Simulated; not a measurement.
# Lu2O6B2, LDA: a self-consistent calculation at fixed positions

Program: an electronic-structure code (development build), plane waves with its own PAW datasets. The cell is strained, with displaced atoms. It was generated, and needn't be a real material.

## Input

Lengths are in Å, energies in eV and positions fractional. Keys for the starting density, mixing and convergence are left out.

```yaml
crystal:
  lattice:
    - [2.419759, 4.141887, 0.046886]
    - [-2.519444, 4.19944, 0.09772]
    - [-2.542104, 1.510784, 5.491383]
  atoms:
    - { symbol: Lu, position: [0.953882, 0.049113, 0.997047] }
    - { symbol: Lu, position: [0.537069, 0.967111, 0.490714] }
    - { symbol: O, position: [0.959522, 0.746629, 0.744518] }
    - { symbol: O, position: [0.213306, 0.258829, 0.730058] }
    - { symbol: O, position: [0.536559, 0.486515, 0.762901] }
    - { symbol: O, position: [0.082265, 0.192764, 0.250228] }
    - { symbol: O, position: [0.761581, 0.721386, 0.268938] }
    - { symbol: O, position: [0.520718, 0.493266, 0.254829] }
    - { symbol: B, position: [0.289404, 0.453716, 0.736688] }
    - { symbol: B, position: [0.76484, 0.479705, 0.206794] }
kpoints:
  mp_grid: { grid: [5, 5, 4], shift: [0.0, 0.0, 0.5] }
magnetization:
  spin_polarized: false
scf:
  occupations: { method: gaussian, width: 0.1631 }
  lower_state_search: "off"
hamiltonian:
  pseudopotentials: { kind: paw }
  xc: lda
basis:
  ecutwfc: 420
```

## Result

- Free energy: -32628.0958 eV per cell, -3262.8096 eV per atom (its zero depends on the PAW datasets)
- Energy extrapolated to zero smearing: -32628.0958 eV per cell
- Valence electrons: 92
- k-points at the start of the run: 50
- Spin: not polarised

Electrons near each atom are the smooth valence density's integral over a sphere (radii in Å: Lu 1.40, O 0.95, B 1.15). The spheres may overlap, only waves up to 11 Å⁻¹ are summed, and the values aren't ionic charges.

| Atom | Electrons |
|---|---|
| Lu 1 | 23.13 |
| Lu 2 | 23.19 |
| O 3 | 5.76 |
| O 4 | 6.04 |
| O 5 | 6.03 |
| O 6 | 5.88 |
| O 7 | 5.89 |
| O 8 | 6.05 |
| B 9 | 6.11 |
| B 10 | 6.18 |

Long-wave Fourier components of the smooth valence density, as the integral over the cell of the density times exp(-iG·r), in electrons:

| h k l | d, Å | Re | Im |
|---|---|---|---|
| 0 0 1 | 5.439 | -0.90 | -0.84 |
| 0 1 1 | 4.187 | 0.05 | -12.4 |
| 1 0 0 | 4.073 | 0.43 | 11.0 |
| 1 1 0 | 4.006 | -2.29 | -2.59 |
| 1 1 1 | 3.764 | 27.6 | -0.68 |
| 0 1 0 | 3.745 | 24.4 | -2.92 |
| 1 0 -1 | 3.738 | 27.6 | -0.77 |
| 0 1 2 | 3.009 | 41.7 | 1.28 |
| 1 0 1 | 2.928 | 39.5 | 3.44 |
| 1 1 -1 | 2.867 | 45.0 | -1.80 |
| 0 0 2 | 2.719 | 5.17 | 2.40 |
| 1 1 2 | 2.613 | 1.63 | 1.93 |
| 1 0 -2 | 2.578 | 1.66 | 10.1 |
| 0 1 -1 | 2.555 | -1.44 | -6.46 |

This state isn't known to be the ground state.
